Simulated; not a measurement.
# Rh4Ti4, PBE: a self-consistent calculation at fixed positions

Program: an electronic-structure code (development build), plane waves with its own PAW datasets. The cell is strained, with displaced atoms. It was generated, and needn't be a real material.

## Input

Lengths are in Å, energies in eV and positions fractional. Keys for the starting density, mixing and convergence are left out.

```yaml
crystal:
  lattice:
    - [4.100737, -0.010377, -0.001575]
    - [-0.011642, 4.138111, 3.326638]
    - [0.009111, -4.136994, 3.325247]
  atoms:
    - { symbol: Rh, position: [0.052306, 0.046971, 0.026627] }
    - { symbol: Rh, position: [0.971011, 0.572826, 0.466686] }
    - { symbol: Ti, position: [0.966844, 0.511823, 0.025122] }
    - { symbol: Ti, position: [0.019093, 0.009088, 0.489579] }
    - { symbol: Ti, position: [0.48044, 0.266313, 0.254971] }
    - { symbol: Ti, position: [0.426161, 0.769701, 0.756876] }
    - { symbol: Rh, position: [0.47379, 0.731938, 0.231741] }
    - { symbol: Rh, position: [0.519505, 0.223021, 0.727295] }
kpoints:
  mp_grid: { grid: [5, 4, 4], shift: [0.5, 0.5, 0.5] }
magnetization:
  spin_polarized: false
scf:
  occupations: { method: fermi_dirac }
  lower_state_search: "off"
hamiltonian:
  pseudopotentials: { kind: paw }
  xc: pbe
basis:
  ecutwfc: 420
```

## Result

- Free energy: -35613.6527 eV per cell, -4451.7066 eV per atom (its zero depends on the PAW datasets)
- Energy extrapolated to zero smearing: -35613.5158 eV per cell
- Valence electrons: 116
- k-points at the start of the run: 40
- Spin: not polarised

Electrons near each atom are the smooth valence density's integral over a sphere (radii in Å: Rh 1.40, Ti 1.40). The spheres may overlap, only waves up to 11 Å⁻¹ are summed, and the values aren't ionic charges.

| Atom | Electrons |
|---|---|
| Rh 1 | 16.71 |
| Rh 2 | 16.77 |
| Ti 3 | 11.47 |
| Ti 4 | 11.48 |
| Ti 5 | 11.43 |
| Ti 6 | 11.34 |
| Rh 7 | 16.72 |
| Rh 8 | 16.52 |

Long-wave Fourier components of the smooth valence density, as its integral over the cell times exp(-iG·r), in electrons:

| h k l | d, Å | Re | Im |
|---|---|---|---|
| 0 1 0 | 5.185 | 1.89 | 2.43 |
| 0 0 1 | 5.184 | -0.28 | -7.69 |
| 0 1 -1 | 4.138 | -2.91 | -11.3 |
| 1 0 0 | 4.101 | 0.12 | -6.79 |
| 0 1 1 | 3.326 | 12.8 | 2.33 |
| 1 -1 0 | 3.222 | -3.88 | -10.5 |
| 1 0 1 | 3.220 | -0.98 | -8.77 |
| 1 0 -1 | 3.212 | 0.46 | 1.43 |
| 1 1 0 | 3.211 | 3.23 | -5.05 |
| 1 -1 1 | 2.920 | 10.5 | -0.06 |
| 1 1 -1 | 2.905 | 11.8 | -12.2 |
| 0 2 0 | 2.593 | -4.24 | -16.6 |
| 0 0 2 | 2.592 | -1.01 | -4.35 |
| 1 -1 -1 | 2.584 | -0.83 | 13.2 |

This state isn't known to be the ground state.
